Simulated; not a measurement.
# Co5Sr, PBE: a self-consistent calculation at fixed positions

Program: an electronic-structure code (development build), plane waves with its own PAW datasets. The cell is a known structure type with other elements put in, then strained and with its atoms displaced. It was generated, and needn't be a real material.

## Input

Lengths are in Å, energies in eV and positions fractional. Keys for the starting density, mixing and convergence are left out.

```yaml
crystal:
  lattice:
    - [2.564668, 4.25982, 0.035256]
    - [-2.548271, 4.250353, -0.003425]
    - [0.031568, 0.014998, 4.023428]
  atoms:
    - { symbol: Co, position: [0.292852, 0.301453, 0.046068] }
    - { symbol: Co, position: [0.705236, 0.634593, 0.02309] }
    - { symbol: Co, position: [0.471431, 0.538297, 0.530579] }
    - { symbol: Co, position: [0.472094, 0.017542, 0.498918] }
    - { symbol: Co, position: [0.976376, 0.532801, 0.486265] }
    - { symbol: Sr, position: [0.061804, 0.956666, 0.038244] }
kpoints:
  mp_grid: { grid: [4, 4, 5], shift: [0.0, 0.5, 0.0] }
magnetization:
  spin_polarized: false
scf:
  occupations: { method: fermi_dirac }
  lower_state_search: "off"
hamiltonian:
  pseudopotentials: { kind: paw }
  xc: pbe
basis:
  ecutwfc: 420
```

## Result

- Free energy: -29171.6514 eV per cell, -4861.9419 eV per atom (its zero depends on the PAW datasets)
- Energy extrapolated to zero smearing: -29171.3910 eV per cell
- Valence electrons: 95
- k-points at the start of the run: 40
- Spin: not polarised

Electrons near each atom are the smooth valence density's integral over a sphere (radii in Å: Co 1.39, Sr 1.40). The spheres may overlap, only waves up to 11 Å⁻¹ are summed, and the values aren't ionic charges.

| Atom | Electrons |
|---|---|
| Co 1 | 16.88 |
| Co 2 | 16.82 |
| Co 3 | 16.72 |
| Co 4 | 16.84 |
| Co 5 | 16.95 |
| Sr 6 | 8.33 |

Long-wave Fourier components of the smooth valence density, as its integral over the cell times exp(-iG·r), in electrons:

| h k l | d, Å | Re | Im |
|---|---|---|---|
| 1 0 0 | 4.390 | -16.0 | -5.60 |
| 0 1 0 | 4.375 | -21.8 | 3.76 |
| 1 1 0 | 4.255 | -27.7 | -5.91 |
| 0 0 1 | 4.023 | -8.54 | -6.26 |
| 1 0 1 | 2.991 | 8.08 | -1.74 |
| 0 1 -1 | 2.975 | 6.08 | -4.98 |
| 0 1 1 | 2.948 | 1.82 | -5.06 |
| 1 0 -1 | 2.941 | 11.1 | 4.06 |
| 1 1 1 | 2.934 | 1.02 | 3.02 |
| 1 1 -1 | 2.913 | -0.11 | -9.76 |
| 1 -1 0 | 2.556 | 13.4 | -9.11 |
| 2 1 0 | 2.484 | 10.9 | 2.85 |
| 1 2 0 | 2.477 | 12.3 | 10.1 |
| 2 0 0 | 2.195 | 13.6 | 8.00 |

This state isn't known to be the ground state.
